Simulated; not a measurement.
# NiN2Br2, B3LYP: a self-consistent calculation at fixed positions

Program: an electronic-structure code (development build), plane waves with its own PAW datasets. The cell is a known structure type with other elements put in, at an estimated volume. It was generated, and needn't be a real material.

## Input

Lengths are in Å, energies in eV and positions fractional. Keys for the starting density, mixing and convergence are left out.

```yaml
crystal:
  lattice:
    - [4.07782892, 4.07782892, 0.0]
    - [4.07782892, -4.07782892, 0.0]
    - [0.0, 0.0, -3.93951717]
  atoms:
    - { symbol: Ni, position: [0.0, 0.0, 0.0], spin: 2.0 }
    - { symbol: "N", position: [0.25, 0.75, 0.0], spin: 0.0 }
    - { symbol: "N", position: [0.75, 0.25, 0.0], spin: 0.0 }
    - { symbol: Br, position: [0.233, 0.233, 0.5], spin: 0.0 }
    - { symbol: Br, position: [0.767, 0.767, 0.5], spin: 0.0 }
kpoints:
  mp_grid: { grid: [3, 3, 5], shift: [0, 0, 0] }
magnetization:
  spin_polarized: true
scf:
  occupations: { method: fermi_dirac }
hamiltonian:
  pseudopotentials: { kind: paw }
  xc: b3lyp
basis:
  ecutwfc: 420
```

## Result

- Free energy: -12197.2564 eV per cell, -2439.4513 eV per atom (its zero depends on the PAW datasets)
- Energy extrapolated to zero smearing: -12197.2564 eV per cell
- Valence electrons: 42
- k-points at the start of the run: 12
- Spin: collinear
- Total spin moment of the cell: about -4.0 μB

Electrons near each atom are the smooth valence density's integral over a sphere (radii in Å: Ni 1.38, N 1.02, Br 1.40). The spheres may overlap, only waves up to 11 Å⁻¹ are summed, and the values aren't ionic charges. The spin moments are the program's own, from other spheres that don't overlap.

| Atom | Electrons | Spin moment, μB |
|---|---|---|
| Ni 1 | 17.12 | 1.28 |
| N 2 | 4.13 | -2.02 |
| N 3 | 4.13 | -2.02 |
| Br 4 | 5.96 | -0.06 |
| Br 5 | 5.96 | -0.06 |

Long-wave Fourier components of the smooth valence density, as its integral over the cell times exp(-iG·r), in electrons:

| h k l | d, Å | Re | Im |
|---|---|---|---|
| 0 1 0 | 5.767 | 17.5 | 0.00 |
| 1 0 0 | 5.767 | 17.5 | 0.00 |
| 1 1 0 | 4.078 | 14.2 | 0.00 |
| 1 -1 0 | 4.078 | 15.9 | 0.00 |
| 0 0 1 | 3.939 | 14.0 | 0.00 |
| 0 1 1 | 3.253 | 13.2 | 0.00 |
| 0 1 -1 | 3.253 | 13.2 | 0.00 |
| 1 0 1 | 3.253 | 13.2 | 0.00 |
| 1 0 -1 | 3.253 | 13.2 | 0.00 |
| 0 2 0 | 2.884 | 2.03 | 0.00 |
| 2 0 0 | 2.884 | 2.03 | 0.00 |
| 1 1 1 | 2.833 | 24.1 | 0.00 |
| 1 1 -1 | 2.833 | 24.1 | 0.00 |
| 1 -1 1 | 2.833 | 2.04 | 0.00 |

This state isn't known to be the ground state.
